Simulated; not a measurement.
# Os4, LDA: a self-consistent calculation at fixed positions

Program: an electronic-structure code (development build), plane waves with its own PAW datasets. The cell is a known structure type with other elements put in, at an estimated volume. It was generated, and needn't be a real material.

## Input

Lengths are in Å, energies in eV and positions fractional. Keys for the starting density, mixing and convergence are left out.

```yaml
crystal:
  lattice:
    - [4.16892565, 0.0, 0.0]
    - [0.0, 5.59114021, 0.0]
    - [0.0, 0.0, 9.26911976]
  atoms:
    - { symbol: Os, position: [0.6348, 0.0205, 0.25], spin: 2, spin_axis: [1.0, 0.0, 0.0] }
    - { symbol: Os, position: [0.3652, 0.9795, 0.75], spin: 2, spin_axis: [1.0, 0.0, 0.0] }
    - { symbol: Os, position: [0.1348, 0.4795, 0.75], spin: 2, spin_axis: [1.0, 0.0, 0.0] }
    - { symbol: Os, position: [0.8652, 0.5205, 0.25], spin: 2, spin_axis: [1.0, 0.0, 0.0] }
kpoints:
  mp_grid: { grid: [4, 3, 2], shift: [0.0, 0.5, 0.5] }
magnetization:
  noncollinear: true
  spin_orbit: false
  spin_spiral: { q: [0.0, 0.0, 0.0] }
scf:
  occupations: { method: methfessel_paxton, width: 0.1783 }
hamiltonian:
  pseudopotentials: { kind: paw }
  xc: lda
basis:
  ecutwfc: 420
```

## Result

- Free energy: -44444.3994 eV per cell, -11111.0999 eV per atom (its zero depends on the PAW datasets)
- Energy extrapolated to zero smearing: -44444.4024 eV per cell
- Valence electrons: 64
- k-points at the start of the run: 6
- Spin: spinor wavefunctions

Electrons near each atom are the smooth valence density's integral over a sphere (radii in Å: Os 1.40). The spheres may overlap, only waves up to 11 Å⁻¹ are summed, and the values aren't ionic charges. The spin moments are the program's own, under a smooth weight round each atom that overlaps its neighbours', so an atom can show some of a neighbour's spin and they needn't add up to the total. Each is in the spiral's frame at its atom.

| Atom | Electrons | Spin moment (x, y, z), μB |
|---|---|---|
| Os 1 | 14.10 | 1.96, 0.00, 0.00 |
| Os 2 | 14.10 | 1.96, 0.00, 0.00 |
| Os 3 | 14.10 | 1.96, 0.00, 0.00 |
| Os 4 | 14.10 | 1.96, 0.00, 0.00 |

Long-wave Fourier components of the smooth valence density, as its integral over the cell times exp(-iG·r), in electrons:

| h k l | d, Å | Re | Im |
|---|---|---|---|
| 0 0 2 | 4.635 | -49.3 | 0.00 |
| 1 0 1 | 3.802 | 33.0 | 0.00 |
| 1 0 -1 | 3.802 | -33.0 | 0.00 |
| 1 1 0 | 3.342 | -25.7 | 0.00 |
| 1 -1 0 | 3.342 | -25.7 | 0.00 |
| 1 1 1 | 3.144 | 3.16 | 0.00 |
| 1 1 -1 | 3.144 | -3.16 | 0.00 |
| 1 -1 1 | 3.144 | -3.16 | 0.00 |
| 1 -1 -1 | 3.144 | 3.16 | 0.00 |
| 0 2 0 | 2.796 | 31.6 | 0.00 |
| 1 1 2 | 2.711 | 21.1 | 0.00 |
| 1 1 -2 | 2.711 | 21.1 | 0.00 |
| 1 -1 2 | 2.711 | 21.1 | 0.00 |
| 1 -1 -2 | 2.711 | 21.1 | 0.00 |

This state isn't known to be the ground state.
